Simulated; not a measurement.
# W, r2SCAN: a self-consistent calculation at fixed positions

Program: an electronic-structure code (development build), plane waves with its own PAW datasets. The system is an isolated atom, molecule or cluster in a periodic box.

## Input

Lengths are in Å, energies in eV and positions fractional. Keys for the starting density, mixing and convergence are left out.

```yaml
crystal:
  lattice:
    - [11.80747, 0.0, 0.0]
    - [0.0, 8.846331, 0.0]
    - [0.0, 0.0, 11.633724]
  atoms:
    - { symbol: W, position: [0.036896, 0.513464, 0.340322] }
kpoints:
  mp_grid: { grid: [1, 1, 1], shift: [0.0, 0.0, 0.0] }
magnetization:
  spin_polarized: false
scf:
  occupations: { method: methfessel_paxton, width: 0.0188 }
  lower_state_search: "off"
hamiltonian:
  pseudopotentials: { kind: paw }
  xc: r2scan
basis:
  ecutwfc: 500
```

## Result

- Free energy: -10385.8367 eV per cell, -10385.8367 eV per atom (its zero depends on the PAW datasets)
- Energy extrapolated to zero smearing: -10385.8367 eV per cell
- Valence electrons: 14
- k-points at the start of the run: 1
- Spin: not polarised

Electrons near each atom are the smooth valence density's integral over a sphere (radii in Å: W 1.40). The spheres may overlap, only waves up to 11 Å⁻¹ are summed, and the values aren't ionic charges.

| Atom | Electrons |
|---|---|
| W 1 | 11.76 |

Long-wave Fourier components of the smooth valence density, as its integral over the cell times exp(-iG·r), in electrons:

| h k l | d, Å | Re | Im |
|---|---|---|---|
| 1 0 0 | 11.807 | 12.9 | -3.05 |
| 0 0 1 | 11.634 | -7.13 | -11.2 |
| 0 1 0 | 8.846 | -12.7 | 1.08 |
| 1 0 1 | 8.287 | -9.02 | -8.78 |
| 1 0 -1 | 8.287 | -4.15 | 11.9 |
| 1 1 0 | 7.080 | -11.5 | 3.77 |
| 1 -1 0 | 7.080 | -12.0 | 1.78 |
| 0 1 1 | 7.042 | 7.35 | 9.62 |
| 0 1 -1 | 7.042 | 5.62 | -10.7 |
| 1 1 1 | 6.048 | 8.92 | 7.32 |
| 1 1 -1 | 6.048 | 2.87 | -11.2 |
| 1 -1 1 | 6.048 | 7.56 | 8.71 |
| 1 -1 -1 | 6.048 | 4.71 | -10.5 |
| 2 0 0 | 5.904 | 10.3 | -5.14 |

This state isn't known to be the ground state.
